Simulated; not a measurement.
# W3Al6, PBE: a self-consistent calculation at fixed positions

Program: an electronic-structure code (development build), plane waves with its own PAW datasets. The cell is strained, with displaced atoms. It was generated, and needn't be a real material.

## Input

Lengths are in Å, energies in eV and positions fractional. Keys for the starting density, mixing and convergence are left out.

```yaml
crystal:
  lattice:
    - [4.812663, 0.012766, 0.023653]
    - [-2.395276, 4.152612, -0.026404]
    - [0.032948, -0.023447, 6.698881]
  atoms:
    - { symbol: W, position: [0.466204, 0.466454, 0.152528] }
    - { symbol: W, position: [0.073676, 0.490457, 0.831833] }
    - { symbol: W, position: [0.492612, 0.00552, 0.490116] }
    - { symbol: Al, position: [0.824148, 0.158634, 0.158993] }
    - { symbol: Al, position: [0.668168, 0.879397, 0.852922] }
    - { symbol: Al, position: [0.864502, 0.652776, 0.468873] }
    - { symbol: Al, position: [0.139918, 0.81136, 0.171344] }
    - { symbol: Al, position: [0.347294, 0.189577, 0.833806] }
    - { symbol: Al, position: [0.160809, 0.306056, 0.509606] }
kpoints:
  mp_grid: { grid: [4, 4, 3], shift: [0.5, 0.0, 0.0] }
magnetization:
  spin_polarized: false
scf:
  occupations: { method: fermi_dirac }
  lower_state_search: "off"
hamiltonian:
  pseudopotentials: { kind: paw }
  xc: pbe
basis:
  ecutwfc: 420
```

## Result

- Free energy: -34377.5823 eV per cell, -3819.7314 eV per atom (its zero depends on the PAW datasets)
- Energy extrapolated to zero smearing: -34377.5019 eV per cell
- Valence electrons: 60
- k-points at the start of the run: 24
- Spin: not polarised

Electrons near each atom are the smooth valence density's integral over a sphere (radii in Å: W 1.40, Al 1.40). The spheres may overlap, only waves up to 11 Å⁻¹ are summed, and the values aren't ionic charges.

| Atom | Electrons |
|---|---|
| W 1 | 12.59 |
| W 2 | 12.69 |
| W 3 | 12.53 |
| Al 4 | 2.65 |
| Al 5 | 2.63 |
| Al 6 | 2.52 |
| Al 7 | 2.66 |
| Al 8 | 2.79 |
| Al 9 | 2.66 |

Long-wave Fourier components of the smooth valence density, as its integral over the cell times exp(-iG·r), in electrons:

| h k l | d, Å | Re | Im |
|---|---|---|---|
| 0 0 1 | 6.699 | 1.15 | -0.56 |
| 1 0 0 | 4.175 | -9.08 | -6.99 |
| 0 1 0 | 4.159 | -8.18 | -3.47 |
| 1 -1 0 | 4.156 | -7.67 | 4.12 |
| 1 0 1 | 3.551 | 8.68 | 10.3 |
| 1 -1 1 | 3.551 | 4.88 | -8.46 |
| 0 1 -1 | 3.545 | -15.6 | 0.03 |
| 1 0 -1 | 3.535 | 4.24 | -14.6 |
| 0 1 1 | 3.522 | -16.3 | -1.92 |
| 1 -1 -1 | 3.513 | 13.3 | 14.9 |
| 0 0 2 | 3.349 | 1.32 | 0.63 |
| 1 -1 2 | 2.623 | -7.69 | -12.9 |
| 1 0 2 | 2.619 | -5.56 | 10.8 |
| 0 1 -2 | 2.618 | 11.8 | -0.79 |

This state isn't known to be the ground state.
